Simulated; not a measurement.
# Ge2Ba2Al2, a composed functional: a self-consistent calculation at fixed positions

Program: an electronic-structure code (development build), plane waves with its own PAW datasets. The cell is a known structure type with other elements put in, at an estimated volume. It was generated, and needn't be a real material.

## Input

Lengths are in Å, energies in eV and positions fractional. Keys for the starting density, mixing and convergence are left out.

```yaml
crystal:
  lattice:
    - [4.410829, 0.0, 0.0]
    - [-2.205415, 3.819895, 0.0]
    - [0.0, 0.0, 9.554982]
  atoms:
    - { symbol: Ge, position: [0.3333, 0.6667, 0.25] }
    - { symbol: Ge, position: [0.6666, 0.3333, 0.75] }
    - { symbol: Ba, position: [0.0, 0.0, 0.0] }
    - { symbol: Ba, position: [0.0, 0.0, 0.5] }
    - { symbol: Al, position: [0.3333, 0.6667, 0.75] }
    - { symbol: Al, position: [0.6666, 0.3333, 0.25] }
kpoints:
  mp_grid: { grid: [5, 5, 2], shift: [0.0, 0.0, 0.5] }
magnetization:
  spin_polarized: false
scf:
  occupations: { method: fermi_dirac }
  lower_state_search: "off"
hamiltonian:
  pseudopotentials: { kind: paw }
  xc: { exchange: rpw86, correlation: none }
basis:
  ecutwfc: 420
```

## Result

- Free energy: -21483.7499 eV per cell, -3580.6250 eV per atom (its zero depends on the PAW datasets)
- Energy extrapolated to zero smearing: -21483.7050 eV per cell
- Valence electrons: 54
- k-points at the start of the run: 9
- Spin: not polarised

Electrons near each atom are the smooth valence density's integral over a sphere (radii in Å: Ge 1.40, Ba 1.40, Al 1.40). The spheres may overlap, only waves up to 11 Å⁻¹ are summed, and the values aren't ionic charges.

| Atom | Electrons |
|---|---|
| Ge 1 | 13.11 |
| Ge 2 | 13.11 |
| Ba 3 | 7.43 |
| Ba 4 | 7.43 |
| Al 5 | 2.18 |
| Al 6 | 2.18 |

Long-wave Fourier components of the smooth valence density, as the integral over the cell of the density times exp(-iG·r), in electrons:

| h k l | d, Å | Re | Im |
|---|---|---|---|
| 0 0 2 | 4.777 | -14.6 | 0.00 |
| 0 1 0 | 3.820 | -2.41 | 0.00 |
| 1 0 0 | 3.820 | -2.41 | 0.00 |
| 1 -1 0 | 3.820 | -2.41 | 0.00 |
| 0 1 1 | 3.547 | 16.9 | 0.00 |
| 0 1 -1 | 3.547 | -16.9 | 0.00 |
| 1 0 1 | 3.547 | -16.9 | -0.01 |
| 1 0 -1 | 3.547 | 16.9 | 0.01 |
| 1 -1 1 | 3.547 | 16.9 | 0.01 |
| 1 -1 -1 | 3.547 | -16.9 | -0.01 |
| 0 1 2 | 2.983 | 17.0 | 0.00 |
| 0 1 -2 | 2.983 | 17.0 | 0.00 |
| 1 0 2 | 2.983 | 17.0 | 0.00 |
| 1 0 -2 | 2.983 | 17.0 | 0.00 |

This state isn't known to be the ground state.
